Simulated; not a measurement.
# Os2O4Na2, a composed functional: a self-consistent calculation at fixed positions

Program: an electronic-structure code (development build), plane waves with its own PAW datasets. The cell is a known structure type with other elements put in, at an estimated volume. It was generated, and needn't be a real material.

## Input

Lengths are in Å, energies in eV and positions fractional. Keys for the starting density, mixing and convergence are left out.

```yaml
crystal:
  lattice:
    - [2.869546, 0.0, 0.0]
    - [-1.434773, 2.485104, 0.0]
    - [0.0, 0.0, 11.310186]
  atoms:
    - { symbol: Os, position: [0.6667, 0.3333, 0.25], spin: 2.0 }
    - { symbol: Os, position: [0.3334, 0.6667, 0.75], spin: -2.0 }
    - { symbol: O, position: [0.3333, 0.6667, 0.1418] }
    - { symbol: O, position: [0.6666, 0.3333, 0.6418] }
    - { symbol: O, position: [0.3333, 0.6667, 0.3582] }
    - { symbol: O, position: [0.6667, 0.3334, 0.8582] }
    - { symbol: Na, position: [0.0, 0.0, 0.0] }
    - { symbol: Na, position: [0.0, 0.0, 0.5] }
kpoints:
  mp_grid: { grid: [7, 7, 2], shift: [0.0, 0.0, 0.0] }
magnetization:
  spin_polarized: true
scf:
  occupations: { method: fermi_dirac }
hamiltonian:
  pseudopotentials: { kind: paw }
  xc: { exchange: r2scan, correlation: pbesol }
total_charge: 1
basis:
  ecutwfc: 500
```

## Result

- Free energy: -28091.0552 eV per cell, -3511.3819 eV per atom (its zero depends on the PAW datasets)
- Energy extrapolated to zero smearing: -28091.0067 eV per cell
- Valence electrons: 73
- k-points at the start of the run: 50
- Spin: collinear
- Total spin moment of the cell: about 0.0 μB

Electrons near each atom are the smooth valence density's integral over a sphere (radii in Å: Os 1.40, O 0.95, Na 1.40). The spheres may overlap, only waves up to 11 Å⁻¹ are summed, and the values aren't ionic charges. The spin moments are the program's own, from other spheres that don't overlap.

| Atom | Electrons | Spin moment, μB |
|---|---|---|
| Os 1 | 15.15 | 1.20 |
| Os 2 | 15.15 | -1.20 |
| O 3 | 5.78 | 0.19 |
| O 4 | 5.78 | -0.19 |
| O 5 | 5.78 | 0.19 |
| O 6 | 5.78 | -0.19 |
| Na 7 | 8.56 | 0.00 |
| Na 8 | 8.56 | 0.00 |

Long-wave Fourier components of the smooth valence density, as its integral over the cell times exp(-iG·r), in electrons:

| h k l | d, Å | Re | Im |
|---|---|---|---|
| 0 0 2 | 5.655 | -15.1 | 0.00 |
| 0 0 4 | 2.828 | 14.4 | 0.00 |
| 0 1 0 | 2.485 | -2.64 | 0.00 |
| 1 0 0 | 2.485 | -2.64 | 0.00 |
| 1 -1 0 | 2.485 | -2.64 | 0.00 |
| 0 1 1 | 2.427 | -1.96 | 0.00 |
| 0 1 -1 | 2.427 | 1.96 | 0.00 |
| 1 0 1 | 2.427 | 1.96 | 0.00 |
| 1 0 -1 | 2.427 | -1.96 | 0.01 |
| 1 -1 1 | 2.427 | -1.96 | 0.01 |
| 1 -1 -1 | 2.427 | 1.96 | -0.01 |
| 0 1 2 | 2.275 | 19.4 | 0.00 |
| 0 1 -2 | 2.275 | 19.4 | 0.00 |
| 1 0 2 | 2.275 | 19.4 | 0.00 |

This state isn't known to be the ground state.
